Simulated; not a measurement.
# O8Be6Sr2, PBE: a self-consistent calculation at fixed positions

Program: an electronic-structure code (development build), plane waves with its own PAW datasets. The cell is a slab in vacuum. It was generated, and needn't be a real material.

## Input

Lengths are in Å, energies in eV and positions fractional. Keys for the starting density, mixing and convergence are left out.

```yaml
crystal:
  lattice:
    - [7.905387, 0.0, 0.0]
    - [3.92087, 9.1598, 0.0]
    - [0.0, 0.0, 10.076917]
  atoms:
    - { symbol: O, position: [0.896751, 0.191723, 0.200847] }
    - { symbol: O, position: [0.470644, 0.718781, 0.096779] }
    - { symbol: Be, position: [0.689052, 0.956467, 0.130564] }
    - { symbol: Be, position: [0.908869, 0.499186, 0.022061] }
    - { symbol: O, position: [0.859714, 0.978667, 0.066631] }
    - { symbol: O, position: [0.941063, 0.434662, 0.163337] }
    - { symbol: O, position: [0.525317, 0.990532, 0.086419] }
    - { symbol: O, position: [0.60149, 0.45769, 0.183463] }
    - { symbol: O, position: [0.193264, 0.971542, 0.056931] }
    - { symbol: O, position: [0.284553, 0.445312, 0.170769] }
    - { symbol: Sr, position: [0.258154, 0.193909, 0.200182] }
    - { symbol: Sr, position: [0.127561, 0.746337, 0.088836] }
    - { symbol: Be, position: [0.585169, 0.542916, 0.050792] }
    - { symbol: Be, position: [0.392478, 0.903691, 0.129531] }
    - { symbol: Be, position: [0.983701, 0.023788, 0.166956] }
    - { symbol: Be, position: [0.327851, 0.408921, 0.036157] }
kpoints:
  mp_grid: { grid: [3, 2, 1], shift: [0.0, 0.5, 0.0] }
magnetization:
  spin_polarized: false
scf:
  occupations: { method: fermi_dirac }
  lower_state_search: "off"
hamiltonian:
  pseudopotentials: { kind: paw }
  xc: pbe
basis:
  ecutwfc: 420
```

## Result

- Free energy: -12179.4126 eV per cell, -761.2133 eV per atom (its zero depends on the PAW datasets)
- Energy extrapolated to zero smearing: -12179.2353 eV per cell
- Valence electrons: 80
- k-points at the start of the run: 3
- Spin: not polarised

Electrons near each atom are the smooth valence density's integral over a sphere (radii in Å: O 0.95, Be 1.31, Sr 1.40). The spheres may overlap, only waves up to 11 Å⁻¹ are summed, and the values aren't ionic charges.

| Atom | Electrons |
|---|---|
| O 1 | 5.46 |
| O 2 | 5.61 |
| Be 3 | 4.75 |
| Be 4 | 2.32 |
| O 5 | 5.71 |
| O 6 | 5.47 |
| O 7 | 5.87 |
| O 8 | 5.37 |
| O 9 | 5.61 |
| O 10 | 5.62 |
| Sr 11 | 7.97 |
| Sr 12 | 8.04 |
| Be 13 | 2.88 |
| Be 14 | 3.35 |
| Be 15 | 3.55 |
| Be 16 | 3.00 |

Long-wave Fourier components of the smooth valence density, as its integral over the cell times exp(-iG·r), in electrons:

| h k l | d, Å | Re | Im |
|---|---|---|---|
| 0 0 1 | 10.077 | 49.9 | -50.8 |
| 0 1 0 | 9.160 | 4.47 | -2.43 |
| 1 0 0 | 7.268 | 2.89 | -10.8 |
| 1 1 0 | 7.249 | 6.00 | -6.01 |
| 0 1 1 | 6.778 | -1.29 | 8.53 |
| 0 1 -1 | 6.778 | 15.9 | 5.64 |
| 1 0 1 | 5.894 | -5.67 | -8.79 |
| 1 0 -1 | 5.894 | 7.45 | -4.99 |
| 1 1 1 | 5.885 | -0.17 | -4.33 |
| 1 1 -1 | 5.885 | 10.7 | 0.65 |
| 0 0 2 | 5.038 | -1.61 | -50.5 |
| 1 -1 0 | 4.841 | 1.07 | 4.92 |
| 1 2 0 | 4.824 | -4.16 | 9.35 |
| 0 2 0 | 4.580 | 12.4 | 5.29 |

This state isn't known to be the ground state.
